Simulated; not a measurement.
# Ni4Si2O8, r2SCAN: a self-consistent calculation at fixed positions

Program: an electronic-structure code (development build), plane waves with its own PAW datasets. The cell matches entry 9005821 of the Crystallography Open Database, at 1.036 times its volume per atom.

## Input

Lengths are in Å, energies in eV and positions fractional. Keys for the starting density, mixing and convergence are left out.

```yaml
crystal:
  lattice:
    - [0.0, 4.09370778, 4.09370778]
    - [4.09370778, 0.0, 4.09370778]
    - [4.09370778, 4.09370778, 0.0]
  atoms:
    - { symbol: Ni, position: [0.625, 0.625, 0.625] }
    - { symbol: Ni, position: [0.125, 0.625, 0.625] }
    - { symbol: Ni, position: [0.625, 0.625, 0.125] }
    - { symbol: Ni, position: [0.625, 0.125, 0.625] }
    - { symbol: Si, position: [0.0, 0.0, 0.0] }
    - { symbol: Si, position: [0.25, 0.25, 0.25] }
    - { symbol: O, position: [0.3685, 0.3685, 0.3685] }
    - { symbol: O, position: [0.3555, 0.8815, 0.8815] }
    - { symbol: O, position: [0.3685, 0.3685, 0.8945] }
    - { symbol: O, position: [0.8815, 0.3555, 0.8815] }
    - { symbol: O, position: [0.8945, 0.3685, 0.3685] }
    - { symbol: O, position: [0.8815, 0.8815, 0.8815] }
    - { symbol: O, position: [0.3685, 0.8945, 0.3685] }
    - { symbol: O, position: [0.8815, 0.8815, 0.3555] }
kpoints:
  mp_grid: { grid: [4, 4, 4], shift: [0.0, 0.0, 0.0] }
magnetization:
  spin_polarized: false
scf:
  occupations: { method: gaussian, width: 0.0705 }
  lower_state_search: "off"
hamiltonian:
  pseudopotentials: { kind: paw }
  xc: r2scan
basis:
  ecutwfc: 500
```

## Result

- Free energy: -29207.5845 eV per cell, -2086.2560 eV per atom (its zero depends on the PAW datasets)
- Energy extrapolated to zero smearing: -29207.5429 eV per cell
- Valence electrons: 128
- k-points at the start of the run: 8
- Spin: not polarised

Electrons near each atom are the smooth valence density's integral over a sphere (radii in Å: Ni 1.38, Si 1.40, O 0.95). The spheres may overlap, only waves up to 11 Å⁻¹ are summed, and the values aren't ionic charges.

| Atom | Electrons |
|---|---|
| Ni 1 | 17.58 |
| Ni 2 | 17.58 |
| Ni 3 | 17.58 |
| Ni 4 | 17.58 |
| Si 5 | 6.34 |
| Si 6 | 6.34 |
| O 7 | 5.79 |
| O 8 | 5.79 |
| O 9 | 5.79 |
| O 10 | 5.79 |
| O 11 | 5.79 |
| O 12 | 5.79 |
| O 13 | 5.79 |
| O 14 | 5.79 |

Long-wave Fourier components of the smooth valence density, as its integral over the cell times exp(-iG·r), in electrons:

| h k l | d, Å | Re | Im |
|---|---|---|---|
| 0 0 1 | 4.727 | -18.2 | 18.2 |
| 0 1 0 | 4.727 | -18.2 | 18.2 |
| 1 0 0 | 4.727 | -18.2 | 18.2 |
| 1 1 1 | 4.727 | -18.2 | -18.2 |
| 0 1 -1 | 2.895 | 1.75 | 0.00 |
| 1 0 -1 | 2.895 | 1.75 | 0.00 |
| 1 1 2 | 2.895 | 1.75 | 0.00 |
| 1 2 1 | 2.895 | 1.75 | 0.00 |
| 1 -1 0 | 2.895 | 1.75 | 0.00 |
| 2 1 1 | 2.895 | 1.75 | 0.00 |
| 0 1 2 | 2.469 | 18.2 | 18.2 |
| 0 2 1 | 2.469 | 18.2 | 18.2 |
| 1 0 2 | 2.469 | 18.2 | 18.2 |
| 1 1 -1 | 2.469 | 18.2 | -18.2 |

This state isn't known to be the ground state.
